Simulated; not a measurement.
# Ni4In2, r2SCANh: a self-consistent calculation at fixed positions

Program: an electronic-structure code (development build), plane waves with its own PAW datasets. The cell is a known structure type with other elements put in, at an estimated volume. It was generated, and needn't be a real material.

## Input

Lengths are in Å, energies in eV and positions fractional. Keys for the starting density, mixing and convergence are left out.

```yaml
crystal:
  lattice:
    - [0.0, 3.544653, 3.544653]
    - [3.544653, 0.0, 3.544653]
    - [3.544653, 3.544653, 0.0]
  atoms:
    - { symbol: Ni, position: [0.625, 0.625, 0.625], spin: -2.0 }
    - { symbol: Ni, position: [0.125, 0.625, 0.625], spin: -2.0 }
    - { symbol: Ni, position: [0.625, 0.625, 0.125], spin: -2.0 }
    - { symbol: Ni, position: [0.625, 0.125, 0.625], spin: 2.0 }
    - { symbol: In, position: [0.0, 0.0, 0.0] }
    - { symbol: In, position: [0.25, 0.25, 0.25] }
kpoints:
  mp_grid: { grid: [5, 5, 5], shift: [0, 0, 0] }
magnetization:
  spin_polarized: true
scf:
  occupations: { method: fermi_dirac }
hamiltonian:
  pseudopotentials: { kind: paw }
  xc: r2scanh
basis:
  ecutwfc: 500
```

## Result

- Free energy: -34599.8035 eV per cell, -5766.6339 eV per atom (its zero depends on the PAW datasets)
- Energy extrapolated to zero smearing: -34599.7754 eV per cell
- Valence electrons: 98
- k-points at the start of the run: 19
- Spin: collinear
- Total spin moment of the cell: about -3.2 μB

Electrons near each atom are the smooth valence density's integral over a sphere (radii in Å: Ni 1.38, In 1.40). The spheres may overlap, only waves up to 11 Å⁻¹ are summed, and the values aren't ionic charges. The spin moments are the program's own, from other spheres that don't overlap.

| Atom | Electrons | Spin moment, μB |
|---|---|---|
| Ni 1 | 17.67 | -0.83 |
| Ni 2 | 17.67 | -0.83 |
| Ni 3 | 17.67 | -0.83 |
| Ni 4 | 17.67 | -0.83 |
| In 5 | 11.33 | -0.01 |
| In 6 | 11.33 | -0.01 |

Long-wave Fourier components of the smooth valence density, as the integral over the cell of the density times exp(-iG·r), in electrons:

| h k l | d, Å | Re | Im |
|---|---|---|---|
| 0 0 1 | 4.093 | -12.3 | 12.3 |
| 0 1 0 | 4.093 | -12.3 | 12.3 |
| 1 0 0 | 4.093 | -12.3 | 12.3 |
| 1 1 1 | 4.093 | -12.3 | -12.3 |
| 0 1 -1 | 2.506 | 12.6 | 0.00 |
| 1 0 -1 | 2.506 | 12.6 | 0.00 |
| 1 1 2 | 2.506 | 12.6 | 0.00 |
| 1 2 1 | 2.506 | 12.6 | 0.00 |
| 1 -1 0 | 2.506 | 12.6 | 0.00 |
| 2 1 1 | 2.506 | 12.6 | 0.00 |
| 0 1 2 | 2.138 | 20.8 | 20.8 |
| 0 2 1 | 2.138 | 20.8 | 20.8 |
| 1 0 2 | 2.138 | 20.8 | 20.8 |
| 1 1 -1 | 2.138 | 20.8 | -20.8 |

This state isn't known to be the ground state.
